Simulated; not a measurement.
# Pt3S4In2, PBE: a self-consistent calculation at fixed positions

Program: an electronic-structure code (development build), plane waves with its own PAW datasets. The cell is a known structure type with other elements put in, at an estimated volume. It was generated, and needn't be a real material.

## Input

Lengths are in Å, energies in eV and positions fractional. Keys for the starting density, mixing and convergence are left out.

```yaml
crystal:
  lattice:
    - [-5.023924, 0.0, 2.956066]
    - [5.023924, 0.0, 2.956066]
    - [0.0, 6.29147, 2.956066]
  atoms:
    - { symbol: Pt, position: [0.0, 0.0, 0.0] }
    - { symbol: S, position: [0.719, 0.049, 0.232] }
    - { symbol: S, position: [0.281, 0.951, 0.768] }
    - { symbol: S, position: [0.951, 0.281, 0.768] }
    - { symbol: S, position: [0.049, 0.719, 0.232] }
    - { symbol: Pt, position: [0.0, 0.5, 0.0] }
    - { symbol: Pt, position: [0.5, 0.0, 0.0] }
    - { symbol: In, position: [0.658, 0.658, 0.684] }
    - { symbol: In, position: [0.342, 0.342, 0.316] }
kpoints:
  mp_grid: { grid: [4, 4, 3], shift: [0.0, 0.0, 0.0] }
magnetization:
  spin_polarized: false
scf:
  occupations: { method: fermi_dirac }
  lower_state_search: "off"
hamiltonian:
  pseudopotentials: { kind: paw }
  xc: pbe
basis:
  ecutwfc: 420
```

## Result

- Free energy: -52373.3846 eV per cell, -5819.2650 eV per atom (its zero depends on the PAW datasets)
- Energy extrapolated to zero smearing: -52373.3752 eV per cell
- Valence electrons: 104
- k-points at the start of the run: 17
- Spin: not polarised

Electrons near each atom are the smooth valence density's integral over a sphere (radii in Å: Pt 1.40, S 1.32, In 1.40). The spheres may overlap, only waves up to 11 Å⁻¹ are summed, and the values aren't ionic charges.

| Atom | Electrons |
|---|---|
| Pt 1 | 17.73 |
| S 2 | 5.86 |
| S 3 | 5.86 |
| S 4 | 5.86 |
| S 5 | 5.86 |
| Pt 6 | 17.58 |
| Pt 7 | 17.58 |
| In 8 | 11.24 |
| In 9 | 11.24 |

Long-wave Fourier components of the smooth valence density, as its integral over the cell times exp(-iG·r), in electrons:

| h k l | d, Å | Re | Im |
|---|---|---|---|
| 0 0 1 | 6.292 | 40.8 | 0.00 |
| 1 -1 0 | 5.024 | -2.84 | 0.00 |
| 0 1 0 | 4.723 | 9.99 | 0.00 |
| 0 1 1 | 4.723 | 9.99 | 0.00 |
| 1 0 0 | 4.723 | 9.99 | 0.00 |
| 1 0 1 | 4.723 | 9.99 | 0.00 |
| 1 -1 1 | 3.926 | -21.2 | 0.00 |
| 1 -1 -1 | 3.926 | -21.2 | 0.00 |
| 0 1 2 | 3.238 | 23.9 | 0.00 |
| 0 1 -1 | 3.238 | 23.9 | 0.00 |
| 1 0 2 | 3.238 | 23.9 | 0.00 |
| 1 0 -1 | 3.238 | 23.9 | 0.00 |
| 0 0 2 | 3.146 | 12.5 | 0.00 |
| 1 1 1 | 2.956 | 14.3 | 0.00 |

This state isn't known to be the ground state.
